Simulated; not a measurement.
# TeCu2Na2Ga6, PBE: a self-consistent calculation at fixed positions

Program: an electronic-structure code (development build), plane waves with its own PAW datasets. The cell is a known structure type with other elements put in, then strained and with its atoms displaced. It was generated, and needn't be a real material.

## Input

Lengths are in Å, energies in eV and positions fractional. Keys for the starting density, mixing and convergence are left out.

```yaml
crystal:
  lattice:
    - [3.354577, 4.966486, -0.067697]
    - [3.32553, -4.947381, 0.134492]
    - [2.735086, 0.13469, -6.060993]
  atoms:
    - { symbol: Te, position: [0.986558, 0.989093, 0.000456] }
    - { symbol: Cu, position: [0.664576, 0.333579, 0.003242] }
    - { symbol: Cu, position: [0.331324, 0.680288, 0.003367] }
    - { symbol: Na, position: [0.176259, 0.799822, 0.504222] }
    - { symbol: Na, position: [0.814076, 0.179839, 0.513742] }
    - { symbol: Ga, position: [0.36722, 0.0435, 0.785123] }
    - { symbol: Ga, position: [0.959849, 0.652091, 0.216796] }
    - { symbol: Ga, position: [0.63761, 0.970092, 0.214062] }
    - { symbol: Ga, position: [0.047605, 0.373363, 0.778637] }
    - { symbol: Ga, position: [0.752721, 0.760869, 0.840927] }
    - { symbol: Ga, position: [0.24925, 0.247474, 0.157313] }
kpoints:
  mp_grid: { grid: [4, 4, 3], shift: [0.0, 0.0, 0.0] }
magnetization:
  spin_polarized: false
scf:
  occupations: { method: fermi_dirac }
  lower_state_search: "off"
hamiltonian:
  pseudopotentials: { kind: paw }
  xc: pbe
basis:
  ecutwfc: 420
```

## Result

- Free energy: -45888.0416 eV per cell, -4171.6401 eV per atom (its zero depends on the PAW datasets)
- Energy extrapolated to zero smearing: -45887.9852 eV per cell
- Valence electrons: 150
- k-points at the start of the run: 26
- Spin: not polarised

Electrons near each atom are the smooth valence density's integral over a sphere (radii in Å: Te 1.40, Cu 1.40, Na 1.40, Ga 1.40). The spheres may overlap, only waves up to 11 Å⁻¹ are summed, and the values aren't ionic charges.

| Atom | Electrons |
|---|---|
| Te 1 | 15.40 |
| Cu 2 | 18.89 |
| Cu 3 | 18.89 |
| Na 4 | 8.55 |
| Na 5 | 8.54 |
| Ga 6 | 12.46 |
| Ga 7 | 12.56 |
| Ga 8 | 12.56 |
| Ga 9 | 12.32 |
| Ga 10 | 12.54 |
| Ga 11 | 12.35 |

Long-wave Fourier components of the smooth valence density, as its integral over the cell times exp(-iG·r), in electrons:

| h k l | d, Å | Re | Im |
|---|---|---|---|
| 0 0 1 | 6.084 | 55.1 | 0.29 |
| 0 1 0 | 5.231 | 11.3 | 2.17 |
| 1 0 0 | 5.178 | 9.27 | 0.80 |
| 1 -1 0 | 4.954 | -13.6 | -0.83 |
| 1 0 1 | 4.919 | -6.73 | 1.10 |
| 0 1 1 | 4.805 | -2.79 | 0.87 |
| 1 -1 1 | 3.921 | 10.0 | -2.01 |
| 1 -1 -1 | 3.766 | 12.9 | -0.52 |
| 0 1 -1 | 3.454 | -9.68 | 1.51 |
| 1 0 -1 | 3.384 | -12.6 | 0.10 |
| 1 1 1 | 3.320 | 30.3 | -1.34 |
| 1 0 2 | 3.172 | -13.5 | 0.33 |
| 0 1 2 | 3.099 | -15.2 | 1.53 |
| 1 1 0 | 3.058 | 3.73 | 4.85 |

This state isn't known to be the ground state.
